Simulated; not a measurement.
# GaBe3C, PBEsol with spin-orbit coupling: a self-consistent calculation at fixed positions

Program: an electronic-structure code (development build), plane waves with its own PAW datasets. The cell is a known structure type with other elements put in, at an estimated volume. It was generated, and needn't be a real material.

## Input

Lengths are in Å, energies in eV and positions fractional. Keys for the starting density, mixing and convergence are left out.

```yaml
crystal:
  lattice:
    - [3.529548, 0.0, 0.0]
    - [0.0, 3.529548, 0.0]
    - [0.0, 0.0, 3.529548]
  atoms:
    - { symbol: Ga, position: [0.0, 0.0, 0.0] }
    - { symbol: Be, position: [0.0, 0.5, 0.5] }
    - { symbol: Be, position: [0.5, 0.0, 0.5] }
    - { symbol: Be, position: [0.5, 0.5, 0.0] }
    - { symbol: C, position: [0.5, 0.5, 0.5] }
kpoints:
  mp_grid: { grid: [5, 5, 5], shift: [0.0, 0.0, 0.0] }
magnetization:
  noncollinear: true
  spin_orbit: true
scf:
  occupations: { method: gaussian, width: 0.0617 }
hamiltonian:
  pseudopotentials: { kind: paw_fr }
  xc: pbesol
basis:
  ecutwfc: 420
```

## Result

- Free energy: -4259.2054 eV per cell, -851.8411 eV per atom (its zero depends on the PAW datasets)
- Energy extrapolated to zero smearing: -4259.2044 eV per cell
- Valence electrons: 23
- k-points at the start of the run: 10
- Spin: spinor wavefunctions, with every site's spin moment under 0.01 μB

Electrons near each atom are the smooth valence density's integral over a sphere (radii in Å: Ga 1.40, Be 1.31, C 1.06). The spheres may overlap, only waves up to 11 Å⁻¹ are summed, and the values aren't ionic charges.

| Atom | Electrons |
|---|---|
| Ga 1 | 12.42 |
| Be 2 | 2.76 |
| Be 3 | 2.76 |
| Be 4 | 2.76 |
| C 5 | 4.13 |

Long-wave Fourier components of the smooth valence density, as its integral over the cell times exp(-iG·r), in electrons:

| h k l | d, Å | Re | Im |
|---|---|---|---|
| 0 0 1 | 3.530 | 6.21 | 0.00 |
| 0 1 0 | 3.530 | 6.21 | 0.00 |
| 1 0 0 | 3.530 | 6.21 | 0.00 |
| 0 1 1 | 2.496 | 9.78 | 0.00 |
| 0 1 -1 | 2.496 | 9.78 | 0.00 |
| 1 0 1 | 2.496 | 9.78 | 0.00 |
| 1 0 -1 | 2.496 | 9.78 | 0.00 |
| 1 1 0 | 2.496 | 9.78 | 0.00 |
| 1 -1 0 | 2.496 | 9.78 | 0.00 |
| 1 1 1 | 2.038 | 5.88 | 0.00 |
| 1 1 -1 | 2.038 | 5.88 | 0.00 |
| 1 -1 1 | 2.038 | 5.88 | 0.00 |
| 1 -1 -1 | 2.038 | 5.88 | 0.00 |
| 0 0 2 | 1.765 | 7.00 | 0.00 |

This state isn't known to be the ground state.
